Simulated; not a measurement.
# IAs2Se4, r2SCAN: a self-consistent calculation at fixed positions

Program: an electronic-structure code (development build), plane waves with its own PAW datasets. The cell is a crystal's, with a point defect. It was generated, and needn't be a real material.

## Input

Lengths are in Å, energies in eV and positions fractional. Keys for the starting density, mixing and convergence are left out.

```yaml
crystal:
  lattice:
    - [6.155525, 0.024009, -0.014371]
    - [-0.139587, 6.1818, 0.026259]
    - [-0.105401, -0.270315, 6.191157]
  atoms:
    - { symbol: I, position: [0.722918, 0.293627, 0.968088] }
    - { symbol: As, position: [0.17308, 0.208823, 0.463184] }
    - { symbol: As, position: [0.828159, 0.753497, 0.574896] }
    - { symbol: Se, position: [0.262119, 0.752961, 0.477304] }
    - { symbol: Se, position: [0.743646, 0.294894, 0.518147] }
    - { symbol: Se, position: [0.311174, 0.244365, 0.03918] }
    - { symbol: Se, position: [0.754777, 0.746225, 0.979696] }
kpoints:
  mp_grid: { grid: [3, 3, 3], shift: [0.0, 0.0, 0.5] }
magnetization:
  spin_polarized: false
scf:
  occupations: { method: methfessel_paxton, width: 0.0477 }
  lower_state_search: "off"
hamiltonian:
  pseudopotentials: { kind: paw }
  xc: r2scan
basis:
  ecutwfc: 500
```

## Result

- Free energy: -39165.7859 eV per cell, -5595.1123 eV per atom (its zero depends on the PAW datasets)
- Energy extrapolated to zero smearing: -39165.7855 eV per cell
- Valence electrons: 111
- k-points at the start of the run: 14
- Spin: not polarised

Electrons near each atom are the smooth valence density's integral over a sphere (radii in Å: I 1.40, As 1.40, Se 1.40). The spheres may overlap, only waves up to 11 Å⁻¹ are summed, and the values aren't ionic charges.

| Atom | Electrons |
|---|---|
| I 1 | 14.94 |
| As 2 | 13.47 |
| As 3 | 13.57 |
| Se 4 | 14.68 |
| Se 5 | 14.75 |
| Se 6 | 14.78 |
| Se 7 | 14.80 |

Long-wave Fourier components of the smooth valence density, as its integral over the cell times exp(-iG·r), in electrons:

| h k l | d, Å | Re | Im |
|---|---|---|---|
| 0 0 1 | 6.192 | -10.6 | 3.83 |
| 0 1 0 | 6.178 | -3.79 | -12.8 |
| 1 0 0 | 6.153 | 3.32 | 15.2 |
| 0 1 -1 | 4.462 | 4.16 | -9.83 |
| 1 0 -1 | 4.410 | 2.25 | 12.3 |
| 1 -1 0 | 4.403 | 10.3 | -17.7 |
| 1 0 1 | 4.321 | -33.0 | 16.3 |
| 1 1 0 | 4.318 | -6.17 | -3.30 |
| 0 1 1 | 4.290 | -10.3 | -13.3 |
| 1 1 -1 | 3.613 | -16.0 | 8.77 |
| 1 -1 1 | 3.611 | 19.5 | -5.88 |
| 1 -1 -1 | 3.565 | 13.2 | -4.27 |
| 1 1 1 | 3.474 | -20.9 | 9.71 |
| 0 0 2 | 3.096 | 66.2 | -1.50 |

This state isn't known to be the ground state.
